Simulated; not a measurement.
# Sn2Ca2N2, PBE with spin-orbit coupling: a self-consistent calculation at fixed positions

Program: an electronic-structure code (development build), plane waves with its own PAW datasets. The cell is a known structure type with other elements put in, at an estimated volume. It was generated, and needn't be a real material.

## Input

Lengths are in Å, energies in eV and positions fractional. Keys for the starting density, mixing and convergence are left out.

```yaml
crystal:
  lattice:
    - [1.700899, 2.946039, 0.0]
    - [-1.700899, 2.946039, 0.0]
    - [0.0, 0.0, 11.124734]
  atoms:
    - { symbol: Sn, position: [0.0, 0.0, 4.0e-05] }
    - { symbol: Sn, position: [0.0, 0.0, 0.50004] }
    - { symbol: Ca, position: [0.3333, 0.3334, 0.2466] }
    - { symbol: Ca, position: [0.6666, 0.6667, 0.7466] }
    - { symbol: "N", position: [0.6667, 0.6666, 0.098] }
    - { symbol: "N", position: [0.3334, 0.3333, 0.598] }
kpoints:
  mp_grid: { grid: [6, 6, 2], shift: [0.0, 0.0, 0.0] }
magnetization:
  noncollinear: true
  spin_orbit: true
scf:
  occupations: { method: fermi_dirac }
hamiltonian:
  pseudopotentials: { kind: paw_fr }
  xc: pbe
basis:
  ecutwfc: 420
```

## Result

- Free energy: -16455.5214 eV per cell, -2742.5869 eV per atom (its zero depends on the PAW datasets)
- Energy extrapolated to zero smearing: -16455.4469 eV per cell
- Valence electrons: 58
- k-points at the start of the run: 26
- Spin: spinor wavefunctions, with every site's spin moment under 0.01 μB

Electrons near each atom are the smooth valence density's integral over a sphere (radii in Å: Sn 1.40, Ca 1.40, N 1.02). The spheres may overlap, only waves up to 11 Å⁻¹ are summed, and the values aren't ionic charges.

| Atom | Electrons |
|---|---|
| Sn 1 | 12.34 |
| Sn 2 | 12.34 |
| Ca 3 | 8.56 |
| Ca 4 | 8.56 |
| N 5 | 4.79 |
| N 6 | 4.79 |

Long-wave Fourier components of the smooth valence density, as its integral over the cell times exp(-iG·r), in electrons:

| h k l | d, Å | Re | Im |
|---|---|---|---|
| 0 0 2 | 5.562 | 10.1 | -9.07 |
| 0 1 0 | 2.946 | 7.04 | 0.00 |
| 1 0 0 | 2.946 | 7.04 | 0.00 |
| 1 1 0 | 2.946 | 7.05 | 0.00 |
| 0 1 1 | 2.848 | -5.90 | 4.43 |
| 0 1 -1 | 2.848 | 5.90 | 4.42 |
| 1 0 1 | 2.848 | -5.90 | 4.42 |
| 1 0 -1 | 2.848 | 5.90 | 4.43 |
| 1 1 1 | 2.848 | 5.90 | -4.43 |
| 1 1 -1 | 2.848 | -5.90 | -4.43 |
| 0 0 4 | 2.781 | 20.3 | -2.79 |
| 0 1 2 | 2.603 | 18.3 | 3.18 |
| 0 1 -2 | 2.603 | 18.3 | -3.18 |
| 1 0 2 | 2.603 | 18.3 | 3.18 |

This state isn't known to be the ground state.
